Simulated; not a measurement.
# CsCdN3O6, r2SCAN: a self-consistent calculation at fixed positions

Program: an electronic-structure code (development build), plane waves with its own PAW datasets. The cell matches entry 1010354 of the Crystallography Open Database, at 1.003 times its volume per atom.

## Input

Lengths are in Å, energies in eV and positions fractional. Keys for the starting density, mixing and convergence are left out.

```yaml
crystal:
  lattice:
    - [5.395191, 0.0, 0.0]
    - [0.0, 5.395191, 0.0]
    - [0.0, 0.0, 5.395191]
  atoms:
    - { symbol: Cs, position: [0.0, 0.0, 0.0] }
    - { symbol: Cd, position: [0.5, 0.5, 0.5] }
    - { symbol: "N", position: [0.0, 0.5, 0.5] }
    - { symbol: "N", position: [0.5, 0.0, 0.5] }
    - { symbol: "N", position: [0.5, 0.5, 0.0] }
    - { symbol: O, position: [0.0, 0.24, 0.5] }
    - { symbol: O, position: [0.0, 0.76, 0.5] }
    - { symbol: O, position: [0.5, 0.0, 0.24] }
    - { symbol: O, position: [0.5, 0.0, 0.76] }
    - { symbol: O, position: [0.24, 0.5, 0.0] }
    - { symbol: O, position: [0.76, 0.5, 0.0] }
kpoints:
  mp_grid: { grid: [4, 4, 4], shift: [0.5, 0.5, 0.5] }
magnetization:
  spin_polarized: false
scf:
  occupations: { method: fermi_dirac, width: 0.0513 }
  lower_state_search: "off"
hamiltonian:
  pseudopotentials: { kind: paw }
  xc: r2scan
basis:
  ecutwfc: 500
```

## Result

- Free energy: -18495.1644 eV per cell, -1681.3786 eV per atom (its zero depends on the PAW datasets)
- Energy extrapolated to zero smearing: -18495.0865 eV per cell
- Valence electrons: 80
- k-points at the start of the run: 4
- Spin: not polarised

Electrons near each atom are the smooth valence density's integral over a sphere (radii in Å: Cs 1.40, Cd 1.40, N 1.02, O 0.95). The spheres may overlap, only waves up to 11 Å⁻¹ are summed, and the values aren't ionic charges.

| Atom | Electrons |
|---|---|
| Cs 1 | 6.73 |
| Cd 2 | 18.47 |
| N 3 | 5.08 |
| N 4 | 5.08 |
| N 5 | 5.08 |
| O 6 | 5.58 |
| O 7 | 5.58 |
| O 8 | 5.58 |
| O 9 | 5.58 |
| O 10 | 5.58 |
| O 11 | 5.58 |

Long-wave Fourier components of the smooth valence density, as its integral over the cell times exp(-iG·r), in electrons:

| h k l | d, Å | Re | Im |
|---|---|---|---|
| 0 0 1 | 5.395 | -14.7 | 0.00 |
| 0 1 0 | 5.395 | -14.7 | 0.00 |
| 1 0 0 | 5.395 | -14.7 | 0.00 |
| 0 1 1 | 3.815 | 6.31 | 0.00 |
| 0 1 -1 | 3.815 | 6.31 | 0.00 |
| 1 0 1 | 3.815 | 6.31 | 0.00 |
| 1 0 -1 | 3.815 | 6.31 | 0.00 |
| 1 1 0 | 3.815 | 6.31 | 0.00 |
| 1 -1 0 | 3.815 | 6.31 | 0.00 |
| 1 1 1 | 3.115 | -2.66 | 0.00 |
| 1 1 -1 | 3.115 | -2.66 | 0.00 |
| 1 -1 1 | 3.115 | -2.66 | 0.00 |
| 1 -1 -1 | 3.115 | -2.66 | 0.00 |
| 0 0 2 | 2.698 | 31.0 | 0.00 |

This state isn't known to be the ground state.
